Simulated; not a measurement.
# MgCl2O2H4, PBE: a self-consistent calculation at fixed positions

Program: an electronic-structure code (development build), plane waves with its own PAW datasets. The cell is disordered. It was generated, and needn't be a real material.

## Input

Lengths are in Å, energies in eV and positions fractional. Keys for the starting density, mixing and convergence are left out.

```yaml
crystal:
  lattice:
    - [3.969428, -0.300351, -0.202513]
    - [0.352566, 5.012546, 0.139722]
    - [0.322074, -0.355521, 5.918576]
  atoms:
    - { symbol: Mg, position: [0.315566, 0.967644, 0.01727] }
    - { symbol: Cl, position: [0.820614, 0.313704, 0.297129] }
    - { symbol: Cl, position: [0.704256, 0.806373, 0.504903] }
    - { symbol: O, position: [0.818772, 0.199148, 0.751603] }
    - { symbol: O, position: [0.812489, 0.597651, 0.903162] }
    - { symbol: H, position: [0.339826, 0.485789, 0.41641] }
    - { symbol: H, position: [0.047682, 0.486851, 0.610251] }
    - { symbol: H, position: [0.36979, 0.372999, 0.749693] }
    - { symbol: H, position: [0.318159, 0.152305, 0.420234] }
kpoints:
  mp_grid: { grid: [5, 4, 3], shift: [0.5, 0.5, 0.5] }
magnetization:
  spin_polarized: false
scf:
  occupations: { method: fermi_dirac }
  lower_state_search: "off"
hamiltonian:
  pseudopotentials: { kind: paw }
  xc: pbe
basis:
  ecutwfc: 420
```

## Result

- Free energy: -5268.6000 eV per cell, -585.4000 eV per atom (its zero depends on the PAW datasets)
- Energy extrapolated to zero smearing: -5268.5143 eV per cell
- Valence electrons: 40
- k-points at the start of the run: 30
- Spin: not polarised

Electrons near each atom are the smooth valence density's integral over a sphere (radii in Å: Mg 1.40, Cl 1.28, O 0.95, H 0.66). The spheres may overlap, only waves up to 11 Å⁻¹ are summed, and the values aren't ionic charges.

| Atom | Electrons |
|---|---|
| Mg 1 | 8.37 |
| Cl 2 | 6.07 |
| Cl 3 | 6.02 |
| O 4 | 5.24 |
| O 5 | 5.26 |
| H 6 | 0.44 |
| H 7 | 0.40 |
| H 8 | 0.41 |
| H 9 | 0.42 |

Long-wave Fourier components of the smooth valence density, as its integral over the cell times exp(-iG·r), in electrons:

| h k l | d, Å | Re | Im |
|---|---|---|---|
| 0 0 1 | 5.935 | 3.58 | 3.03 |
| 0 1 0 | 5.025 | 3.42 | -1.63 |
| 1 0 0 | 3.986 | 1.17 | 9.07 |
| 0 1 -1 | 3.889 | 4.50 | 1.98 |
| 0 1 1 | 3.783 | 3.02 | 0.79 |
| 1 0 1 | 3.321 | -4.62 | -4.85 |
| 1 0 -1 | 3.297 | 3.33 | -8.41 |
| 1 -1 0 | 3.132 | -6.36 | -4.47 |
| 1 1 0 | 3.113 | -2.90 | -11.1 |
| 0 0 2 | 2.968 | 4.72 | 4.81 |
| 1 -1 1 | 2.798 | -6.12 | -9.89 |
| 1 1 -1 | 2.770 | 0.44 | -8.36 |
| 1 1 1 | 2.744 | -2.74 | -8.18 |
| 1 -1 -1 | 2.744 | -3.62 | -11.5 |

This state isn't known to be the ground state.
